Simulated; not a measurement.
# O3TiLa, HSE06: a self-consistent calculation at fixed positions

Program: an electronic-structure code (development build), plane waves with its own PAW datasets. The cell matches entry 4124868 of the Crystallography Open Database, at 0.975 times its volume per atom.

## Input

Lengths are in Å, energies in eV and positions fractional. Keys for the starting density, mixing and convergence are left out.

```yaml
crystal:
  lattice:
    - [3.887032, 0.0, 0.0]
    - [0.0, 3.887032, 0.0]
    - [0.0, 0.0, 3.887032]
  atoms:
    - { symbol: O, position: [0.5, 0.5, 0.0] }
    - { symbol: O, position: [0.0, 0.5, 0.5] }
    - { symbol: O, position: [0.5, 0.0, 0.5] }
    - { symbol: Ti, position: [0.5, 0.5, 0.5], spin: 1.0 }
    - { symbol: La, position: [0.0, 0.0, 0.0] }
kpoints:
  mp_grid: { grid: [3, 3, 3], shift: [0, 0, 0] }
magnetization:
  spin_polarized: true
scf:
  occupations: { method: fermi_dirac, width: 0.046 }
hamiltonian:
  pseudopotentials: { kind: paw }
  xc: hse06
basis:
  ecutwfc: 420
```

## Result

The hybrid ran on the mesh above. Its free energy and density were then corrected to a 5×5×5 mesh, by adding the change that a PBE run showed between the two meshes.

- Free energy: -10463.8137 eV per cell, -2092.7627 eV per atom (its zero depends on the PAW datasets)
- Valence electrons: 41
- Spin: collinear
- Total spin moment of the cell: about -0.2 μB

Electrons near each atom are the smooth valence density's integral over a sphere (radii in Å: O 0.95, Ti 1.40, La 1.40). The spheres may overlap, only waves up to 11 Å⁻¹ are summed, and the values aren't ionic charges. The spin moments are the program's own, from other spheres that don't overlap.

| Atom | Electrons | Spin moment, μB |
|---|---|---|
| O 1 | 5.81 | 0.00 |
| O 2 | 5.81 | 0.00 |
| O 3 | 5.81 | -0.01 |
| Ti 4 | 12.32 | -0.12 |
| La 5 | 8.09 | -0.01 |

Long-wave Fourier components of the smooth valence density, as its integral over the cell times exp(-iG·r), in electrons:

| h k l | d, Å | Re | Im |
|---|---|---|---|
| 0 0 1 | 3.887 | -8.05 | 0.00 |
| 0 1 0 | 3.887 | -8.04 | 0.00 |
| 1 0 0 | 3.887 | -8.05 | 0.00 |
| 0 1 1 | 2.748 | 5.84 | 0.00 |
| 0 1 -1 | 2.748 | 5.84 | 0.00 |
| 1 0 1 | 2.748 | 5.88 | 0.00 |
| 1 0 -1 | 2.748 | 5.82 | 0.00 |
| 1 1 0 | 2.748 | 5.84 | 0.00 |
| 1 -1 0 | 2.748 | 5.84 | 0.00 |
| 1 1 1 | 2.244 | 7.21 | 0.00 |
| 1 1 -1 | 2.244 | 7.23 | 0.00 |
| 1 -1 1 | 2.244 | 7.21 | 0.00 |
| 1 -1 -1 | 2.244 | 7.23 | 0.00 |
| 0 0 2 | 1.944 | 14.6 | 0.00 |

This state isn't known to be the ground state. A hybrid can settle in a wrong state on a partly filled d or f shell, so these values are doubtful.
